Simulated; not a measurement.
# Re4Co4B4, PBE: a self-consistent calculation at fixed positions

Program: an electronic-structure code (development build), plane waves with its own PAW datasets. The cell is strained, with displaced atoms. It was generated, and needn't be a real material.

## Input

Lengths are in Å, energies in eV and positions fractional. Keys for the starting density, mixing and convergence are left out.

```yaml
crystal:
  lattice:
    - [5.744429, -0.012794, 0.015054]
    - [-0.007296, 3.18741, 0.007867]
    - [0.017468, 0.016007, 6.514524]
  atoms:
    - { symbol: Re, position: [0.023462, 0.247653, 0.168988] }
    - { symbol: Re, position: [0.473232, 0.749509, 0.681292] }
    - { symbol: Re, position: [0.506848, 0.226364, 0.336435] }
    - { symbol: Re, position: [0.978169, 0.729032, 0.827095] }
    - { symbol: Co, position: [0.156747, 0.247452, 0.566007] }
    - { symbol: Co, position: [0.353231, 0.755749, 0.054352] }
    - { symbol: Co, position: [0.647357, 0.256871, 0.941877] }
    - { symbol: Co, position: [0.858324, 0.758442, 0.433821] }
    - { symbol: B, position: [0.770387, 0.268665, 0.632316] }
    - { symbol: B, position: [0.725065, 0.74962, 0.125519] }
    - { symbol: B, position: [0.273731, 0.243344, 0.880328] }
    - { symbol: B, position: [0.245715, 0.758951, 0.370348] }
kpoints:
  mp_grid: { grid: [3, 6, 3], shift: [0.5, 0.5, 0.0] }
magnetization:
  spin_polarized: false
scf:
  occupations: { method: fermi_dirac }
  lower_state_search: "off"
hamiltonian:
  pseudopotentials: { kind: paw }
  xc: pbe
basis:
  ecutwfc: 420
```

## Result

- Free energy: -64603.4462 eV per cell, -5383.6205 eV per atom (its zero depends on the PAW datasets)
- Energy extrapolated to zero smearing: -64603.2955 eV per cell
- Valence electrons: 140
- k-points at the start of the run: 27
- Spin: not polarised

Electrons near each atom are the smooth valence density's integral over a sphere (radii in Å: Re 1.40, Co 1.39, B 1.15). The spheres may overlap, only waves up to 11 Å⁻¹ are summed, and the values aren't ionic charges.

| Atom | Electrons |
|---|---|
| Re 1 | 13.95 |
| Re 2 | 14.02 |
| Re 3 | 14.02 |
| Re 4 | 13.98 |
| Co 5 | 17.78 |
| Co 6 | 17.89 |
| Co 7 | 17.83 |
| Co 8 | 17.60 |
| B 9 | 3.14 |
| B 10 | 3.17 |
| B 11 | 3.30 |
| B 12 | 3.29 |

Long-wave Fourier components of the smooth valence density, as its integral over the cell times exp(-iG·r), in electrons:

| h k l | d, Å | Re | Im |
|---|---|---|---|
| 0 0 1 | 6.514 | 1.15 | 1.13 |
| 1 0 0 | 5.744 | -0.79 | -2.55 |
| 1 0 1 | 4.320 | -11.7 | 0.36 |
| 1 0 -1 | 4.297 | -12.9 | 1.88 |
| 0 0 2 | 3.257 | 18.1 | 1.40 |
| 0 1 0 | 3.187 | 1.03 | 0.01 |
| 2 0 0 | 2.872 | 11.0 | 2.80 |
| 0 1 1 | 2.869 | -7.00 | -2.13 |
| 0 1 -1 | 2.857 | 3.35 | 3.30 |
| 1 0 2 | 2.840 | -26.7 | -1.14 |
| 1 0 -2 | 2.827 | 24.1 | 0.70 |
| 1 -1 0 | 2.792 | -0.75 | -1.55 |
| 1 1 0 | 2.782 | -2.18 | -0.11 |
| 2 0 1 | 2.633 | 10.4 | -2.20 |

This state isn't known to be the ground state.
